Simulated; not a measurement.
# Sn4Nb10Si2, PBEsol: a self-consistent calculation at fixed positions

Program: an electronic-structure code (development build), plane waves with its own PAW datasets. The cell is disordered. It was generated, and needn't be a real material.

## Input

Lengths are in Å, energies in eV and positions fractional. Keys for the starting density, mixing and convergence are left out.

```yaml
crystal:
  lattice:
    - [5.652808, 0.949665, 1.422241]
    - [-0.823388, 7.846091, 0.046483]
    - [0.015393, 1.439699, 6.459793]
  atoms:
    - { symbol: Sn, position: [0.578922, 0.28094, 0.443754] }
    - { symbol: Sn, position: [0.709874, 0.748706, 0.854036] }
    - { symbol: Sn, position: [0.784635, 0.827258, 0.456084] }
    - { symbol: Sn, position: [0.858625, 0.095666, 0.62414] }
    - { symbol: Nb, position: [0.624591, 0.616105, 0.268618] }
    - { symbol: Nb, position: [0.142165, 0.651789, 0.677529] }
    - { symbol: Nb, position: [0.062295, 0.416452, 0.444282] }
    - { symbol: Nb, position: [0.336516, 0.543165, 0.026064] }
    - { symbol: Nb, position: [0.360616, 0.976176, 0.573106] }
    - { symbol: Nb, position: [0.782794, 0.397316, 0.898947] }
    - { symbol: Nb, position: [0.920063, 0.129179, 0.196368] }
    - { symbol: Nb, position: [0.392422, 0.185022, 0.16476] }
    - { symbol: Nb, position: [0.227305, 0.245851, 0.794414] }
    - { symbol: Nb, position: [0.239952, 0.839389, 0.251948] }
    - { symbol: Si, position: [0.517826, 0.487569, 0.660022] }
    - { symbol: Si, position: [0.503517, 0.008435, 0.884125] }
kpoints:
  mp_grid: { grid: [3, 3, 3], shift: [0.0, 0.0, 0.0] }
magnetization:
  spin_polarized: false
scf:
  occupations: { method: fermi_dirac }
  lower_state_search: "off"
hamiltonian:
  pseudopotentials: { kind: paw }
  xc: pbesol
basis:
  ecutwfc: 420
```

## Result

- Free energy: -69983.8909 eV per cell, -4373.9932 eV per atom (its zero depends on the PAW datasets)
- Energy extrapolated to zero smearing: -69983.6730 eV per cell
- Valence electrons: 194
- k-points at the start of the run: 14
- Spin: not polarised

Electrons near each atom are the smooth valence density's integral over a sphere (radii in Å: Sn 1.40, Nb 1.40, Si 1.40). The spheres may overlap, only waves up to 11 Å⁻¹ are summed, and the values aren't ionic charges.

| Atom | Electrons |
|---|---|
| Sn 1 | 13.10 |
| Sn 2 | 12.99 |
| Sn 3 | 12.92 |
| Sn 4 | 12.83 |
| Nb 5 | 11.64 |
| Nb 6 | 11.66 |
| Nb 7 | 11.38 |
| Nb 8 | 11.62 |
| Nb 9 | 11.66 |
| Nb 10 | 11.60 |
| Nb 11 | 11.61 |
| Nb 12 | 11.69 |
| Nb 13 | 11.79 |
| Nb 14 | 11.53 |
| Si 15 | 4.19 |
| Si 16 | 4.14 |

Long-wave Fourier components of the smooth valence density, as its integral over the cell times exp(-iG·r), in electrons:

| h k l | d, Å | Re | Im |
|---|---|---|---|
| 0 1 0 | 7.693 | -1.57 | -7.80 |
| 0 0 1 | 6.221 | -18.0 | -0.32 |
| 1 0 0 | 5.683 | -7.03 | 3.34 |
| 0 1 1 | 5.439 | -16.7 | -4.99 |
| 1 0 1 | 4.893 | -11.8 | 2.77 |
| 1 1 0 | 4.573 | -2.10 | -0.99 |
| 1 -1 0 | 4.568 | 7.63 | 3.92 |
| 1 1 1 | 4.486 | -2.44 | -27.4 |
| 0 1 -1 | 4.400 | -13.6 | 2.09 |
| 0 2 0 | 3.846 | -15.4 | -7.89 |
| 1 -1 1 | 3.845 | 4.79 | -1.13 |
| 1 0 -1 | 3.731 | -5.46 | -14.8 |
| 0 2 1 | 3.638 | -1.37 | -11.4 |
| 1 -1 -1 | 3.539 | 17.1 | 5.36 |

This state isn't known to be the ground state.
